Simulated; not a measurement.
# O6Bi2Tl2, r2SCAN: a self-consistent calculation at fixed positions

Program: an electronic-structure code (development build), plane waves with its own PAW datasets. The cell is a known structure type with other elements put in, then strained and with its atoms displaced. It was generated, and needn't be a real material.

## Input

Lengths are in Å, energies in eV and positions fractional. Keys for the starting density, mixing and convergence are left out.

```yaml
crystal:
  lattice:
    - [5.701164, -0.011684, 0.002015]
    - [-2.860701, 4.977602, 0.001698]
    - [0.008665, -3.311527, 5.45314]
  atoms:
    - { symbol: O, position: [0.512159, 0.504416, 0.753405] }
    - { symbol: O, position: [0.267006, 0.873914, 0.769343] }
    - { symbol: O, position: [0.949511, 0.27682, 0.819498] }
    - { symbol: O, position: [0.44861, 0.523129, 0.208223] }
    - { symbol: O, position: [0.697611, 0.214668, 0.243179] }
    - { symbol: O, position: [0.030753, 0.758256, 0.196207] }
    - { symbol: Bi, position: [0.35499, 0.678441, 0.031939] }
    - { symbol: Bi, position: [0.621109, 0.320819, 0.965125] }
    - { symbol: Tl, position: [0.103982, 0.279224, 0.415189] }
    - { symbol: Tl, position: [0.832667, 0.695963, 0.552425] }
kpoints:
  mp_grid: { grid: [4, 4, 4], shift: [0.5, 0.0, 0.5] }
magnetization:
  spin_polarized: false
scf:
  occupations: { method: fermi_dirac, width: 0.0397 }
  lower_state_search: "off"
hamiltonian:
  pseudopotentials: { kind: paw }
  xc: r2scan
basis:
  ecutwfc: 500
```

## Result

- Free energy: -51141.0346 eV per cell, -5114.1035 eV per atom (its zero depends on the PAW datasets)
- Energy extrapolated to zero smearing: -51141.0237 eV per cell
- Valence electrons: 92
- k-points at the start of the run: 32
- Spin: not polarised

Electrons near each atom are the smooth valence density's integral over a sphere (radii in Å: O 0.95, Bi 1.40, Tl 1.40). The spheres may overlap, only waves up to 11 Å⁻¹ are summed, and the values aren't ionic charges.

| Atom | Electrons |
|---|---|
| O 1 | 5.69 |
| O 2 | 5.64 |
| O 3 | 5.67 |
| O 4 | 5.83 |
| O 5 | 5.65 |
| O 6 | 5.62 |
| Bi 7 | 13.19 |
| Bi 8 | 13.07 |
| Tl 9 | 11.24 |
| Tl 10 | 11.19 |

Long-wave Fourier components of the smooth valence density, as its integral over the cell times exp(-iG·r), in electrons:

| h k l | d, Å | Re | Im |
|---|---|---|---|
| 0 0 1 | 5.455 | 11.0 | -1.77 |
| 0 1 -1 | 4.756 | -3.73 | -1.39 |
| 1 -1 0 | 4.742 | -0.29 | -1.60 |
| 1 0 0 | 4.728 | -4.45 | 0.38 |
| 0 1 0 | 4.251 | -19.8 | -0.81 |
| 1 -1 1 | 4.238 | -11.1 | -0.24 |
| 1 0 -1 | 4.225 | -18.9 | -1.97 |
| 0 1 -2 | 3.157 | -26.3 | -0.23 |
| 1 -1 -1 | 3.155 | -18.8 | -0.78 |
| 1 0 1 | 3.152 | -18.9 | -5.11 |
| 1 -2 1 | 2.870 | 18.2 | -2.39 |
| 1 1 -1 | 2.860 | 15.3 | 3.83 |
| 2 -1 0 | 2.851 | 13.6 | 2.30 |
| 0 1 1 | 2.735 | -5.27 | 0.68 |

This state isn't known to be the ground state.
